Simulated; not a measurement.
# I6PdTl2, r2SCAN: a self-consistent calculation at fixed positions

Program: an electronic-structure code (development build), plane waves with its own PAW datasets. The cell is a known structure type with other elements put in, then strained and with its atoms displaced. It was generated, and needn't be a real material.

## Input

Lengths are in Å, energies in eV and positions fractional. Keys for the starting density, mixing and convergence are left out.

```yaml
crystal:
  lattice:
    - [0.150327, 5.344832, 5.550548]
    - [5.510577, 0.028125, 5.672751]
    - [5.463833, 5.42029, 0.074869]
  atoms:
    - { symbol: I, position: [0.759331, 0.253158, 0.234157] }
    - { symbol: I, position: [0.239812, 0.771496, 0.226893] }
    - { symbol: I, position: [0.242958, 0.755988, 0.755453] }
    - { symbol: I, position: [0.766381, 0.240658, 0.763423] }
    - { symbol: I, position: [0.233141, 0.231227, 0.757989] }
    - { symbol: I, position: [0.767761, 0.765073, 0.233572] }
    - { symbol: Pd, position: [0.004462, 0.998405, 0.004828] }
    - { symbol: Tl, position: [0.251242, 0.244911, 0.260329] }
    - { symbol: Tl, position: [0.751892, 0.752089, 0.750159] }
kpoints:
  mp_grid: { grid: [3, 3, 3], shift: [0.0, 0.0, 0.0] }
magnetization:
  spin_polarized: false
scf:
  occupations: { method: fermi_dirac }
  lower_state_search: "off"
hamiltonian:
  pseudopotentials: { kind: paw }
  xc: r2scan
basis:
  ecutwfc: 500
```

## Result

- Free energy: -75074.3087 eV per cell, -8341.5899 eV per atom (its zero depends on the PAW datasets)
- Energy extrapolated to zero smearing: -75074.2811 eV per cell
- Valence electrons: 146
- k-points at the start of the run: 14
- Spin: not polarised

Electrons near each atom are the smooth valence density's integral over a sphere (radii in Å: I 1.40, Pd 1.40, Tl 1.40). The spheres may overlap, only waves up to 11 Å⁻¹ are summed, and the values aren't ionic charges.

| Atom | Electrons |
|---|---|
| I 1 | 15.09 |
| I 2 | 15.17 |
| I 3 | 15.08 |
| I 4 | 15.12 |
| I 5 | 15.10 |
| I 6 | 15.09 |
| Pd 7 | 17.59 |
| Tl 8 | 11.09 |
| Tl 9 | 11.09 |

Long-wave Fourier components of the smooth valence density, as its integral over the cell times exp(-iG·r), in electrons:

| h k l | d, Å | Re | Im |
|---|---|---|---|
| 1 1 1 | 6.389 | 24.1 | -0.70 |
| 0 1 0 | 6.342 | 22.9 | 0.08 |
| 0 0 1 | 6.276 | 23.0 | -0.22 |
| 1 0 0 | 6.159 | 23.2 | -0.51 |
| 1 1 0 | 5.571 | 23.8 | -3.19 |
| 0 1 1 | 5.409 | 23.1 | 0.92 |
| 1 0 1 | 5.368 | 23.5 | 1.05 |
| 1 2 1 | 3.953 | 7.04 | -2.88 |
| 0 1 -1 | 3.883 | 7.09 | 1.79 |
| 2 1 1 | 3.848 | 7.30 | -1.68 |
| 1 1 2 | 3.848 | 6.67 | -1.50 |
| 1 0 -1 | 3.813 | 6.70 | 0.88 |
| 1 -1 0 | 3.773 | 6.50 | -2.14 |
| 1 2 0 | 3.375 | 6.56 | -0.45 |

This state isn't known to be the ground state.
